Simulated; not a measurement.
# Cs2H6B6, r2SCAN: a self-consistent calculation at fixed positions

Program: an electronic-structure code (development build), plane waves with its own PAW datasets. The cell is disordered. It was generated, and needn't be a real material.

## Input

Lengths are in Å, energies in eV and positions fractional. Keys for the starting density, mixing and convergence are left out.

```yaml
crystal:
  lattice:
    - [6.825329, 0.668778, 0.202818]
    - [0.237646, 6.366711, 0.4524]
    - [0.265385, 0.092145, 5.355408]
  atoms:
    - { symbol: Cs, position: [0.767656, 0.278737, 0.483121] }
    - { symbol: Cs, position: [0.613118, 0.822953, 0.023767] }
    - { symbol: H, position: [0.104042, 0.965444, 0.380909] }
    - { symbol: H, position: [0.432308, 0.471967, 0.82591] }
    - { symbol: H, position: [0.204409, 0.996723, 0.049622] }
    - { symbol: H, position: [0.04146, 0.074429, 0.900499] }
    - { symbol: H, position: [0.968611, 0.984618, 0.141483] }
    - { symbol: H, position: [0.603375, 0.707304, 0.538126] }
    - { symbol: B, position: [0.31122, 0.23907, 0.894228] }
    - { symbol: B, position: [0.892962, 0.746505, 0.507477] }
    - { symbol: B, position: [0.231617, 0.193125, 0.361618] }
    - { symbol: B, position: [0.242716, 0.519944, 0.604071] }
    - { symbol: B, position: [0.352197, 0.451476, 0.169249] }
    - { symbol: B, position: [0.018208, 0.402631, 0.918381] }
kpoints:
  mp_grid: { grid: [3, 3, 4], shift: [0.0, 0.5, 0.0] }
magnetization:
  spin_polarized: false
scf:
  occupations: { method: fermi_dirac, width: 0.0712 }
  lower_state_search: "off"
hamiltonian:
  pseudopotentials: { kind: paw }
  xc: r2scan
basis:
  ecutwfc: 500
```

## Result

- Free energy: -12383.2448 eV per cell, -884.5175 eV per atom (its zero depends on the PAW datasets)
- Energy extrapolated to zero smearing: -12383.2076 eV per cell
- Valence electrons: 42
- k-points at the start of the run: 19
- Spin: not polarised

Electrons near each atom are the smooth valence density's integral over a sphere (radii in Å: Cs 1.40, H 0.66, B 1.15). The spheres may overlap, only waves up to 11 Å⁻¹ are summed, and the values aren't ionic charges.

| Atom | Electrons |
|---|---|
| Cs 1 | 6.71 |
| Cs 2 | 6.71 |
| H 3 | 0.51 |
| H 4 | 0.54 |
| H 5 | 0.51 |
| H 6 | 0.49 |
| H 7 | 0.51 |
| H 8 | 0.54 |
| B 9 | 2.28 |
| B 10 | 1.95 |
| B 11 | 2.12 |
| B 12 | 2.06 |
| B 13 | 2.22 |
| B 14 | 2.12 |

Long-wave Fourier components of the smooth valence density, as its integral over the cell times exp(-iG·r), in electrons:

| h k l | d, Å | Re | Im |
|---|---|---|---|
| 1 0 0 | 6.781 | -0.95 | 2.07 |
| 0 1 0 | 6.308 | -1.78 | -4.05 |
| 0 0 1 | 5.328 | 0.37 | -1.31 |
| 1 1 0 | 4.950 | -3.31 | -1.29 |
| 1 -1 0 | 4.345 | 4.52 | 5.64 |
| 1 0 1 | 4.338 | -3.94 | -2.99 |
| 0 1 1 | 4.240 | 3.20 | 1.69 |
| 1 0 -1 | 4.056 | -4.29 | -3.83 |
| 0 1 -1 | 3.919 | 2.75 | 6.42 |
| 1 1 1 | 3.850 | -8.19 | -3.21 |
| 1 1 -1 | 3.438 | -5.84 | -0.43 |
| 2 0 0 | 3.390 | -4.16 | -0.89 |
| 1 -1 -1 | 3.385 | 4.71 | 5.88 |
| 1 -1 1 | 3.350 | 3.45 | 2.62 |

This state isn't known to be the ground state.
